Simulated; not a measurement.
# Y2Cd2, r2SCAN: a self-consistent calculation at fixed positions

Program: an electronic-structure code (development build), plane waves with its own PAW datasets. The cell is strained, with displaced atoms. It was generated, and needn't be a real material.

## Input

Lengths are in Å, energies in eV and positions fractional. Keys for the starting density, mixing and convergence are left out.

```yaml
crystal:
  lattice:
    - [3.703127, 0.09414, -3.768838]
    - [0.009839, 3.806157, -0.084301]
    - [3.726393, -0.074461, 3.792104]
  atoms:
    - { symbol: "Y", position: [0.025935, 0.530549, 0.499158] }
    - { symbol: "Y", position: [0.498634, 0.511419, 0.03969] }
    - { symbol: Cd, position: [0.992497, 0.015256, 0.04115] }
    - { symbol: Cd, position: [0.474146, 0.945584, 0.498238] }
kpoints:
  mp_grid: { grid: [4, 5, 4], shift: [0.0, 0.0, 0.5] }
magnetization:
  spin_polarized: false
scf:
  occupations: { method: fermi_dirac }
  lower_state_search: "off"
hamiltonian:
  pseudopotentials: { kind: paw }
  xc: r2scan
basis:
  ecutwfc: 500
```

## Result

- Free energy: -24256.9881 eV per cell, -6064.2470 eV per atom (its zero depends on the PAW datasets)
- Energy extrapolated to zero smearing: -24256.9313 eV per cell
- Valence electrons: 62
- k-points at the start of the run: 40
- Spin: not polarised

Electrons near each atom are the smooth valence density's integral over a sphere (radii in Å: Y 1.40, Cd 1.40). The spheres may overlap, only waves up to 11 Å⁻¹ are summed, and the values aren't ionic charges.

| Atom | Electrons |
|---|---|
| Y 1 | 8.80 |
| Y 2 | 8.78 |
| Cd 3 | 18.84 |
| Cd 4 | 18.88 |

Long-wave Fourier components of the smooth valence density, as the integral over the cell of the density times exp(-iG·r), in electrons:

| h k l | d, Å | Re | Im |
|---|---|---|---|
| 0 0 1 | 5.314 | -0.84 | -6.76 |
| 1 0 0 | 5.280 | 0.10 | -3.41 |
| 0 1 0 | 3.803 | 17.0 | 5.46 |
| 1 0 -1 | 3.778 | 17.2 | 6.42 |
| 1 0 1 | 3.715 | 17.4 | 2.00 |
| 1 1 0 | 3.139 | 2.07 | -5.86 |
| 0 1 -1 | 3.134 | 0.55 | -4.32 |
| 0 1 1 | 3.054 | 0.20 | -8.76 |
| 1 -1 0 | 3.036 | 0.06 | 4.65 |
| 1 1 -1 | 2.742 | 32.2 | 7.83 |
| 1 1 1 | 2.665 | 30.9 | -0.55 |
| 0 0 2 | 2.657 | 31.3 | -7.87 |
| 1 -1 1 | 2.650 | 33.1 | -4.06 |
| 2 0 0 | 2.640 | 32.3 | 3.71 |

This state isn't known to be the ground state.
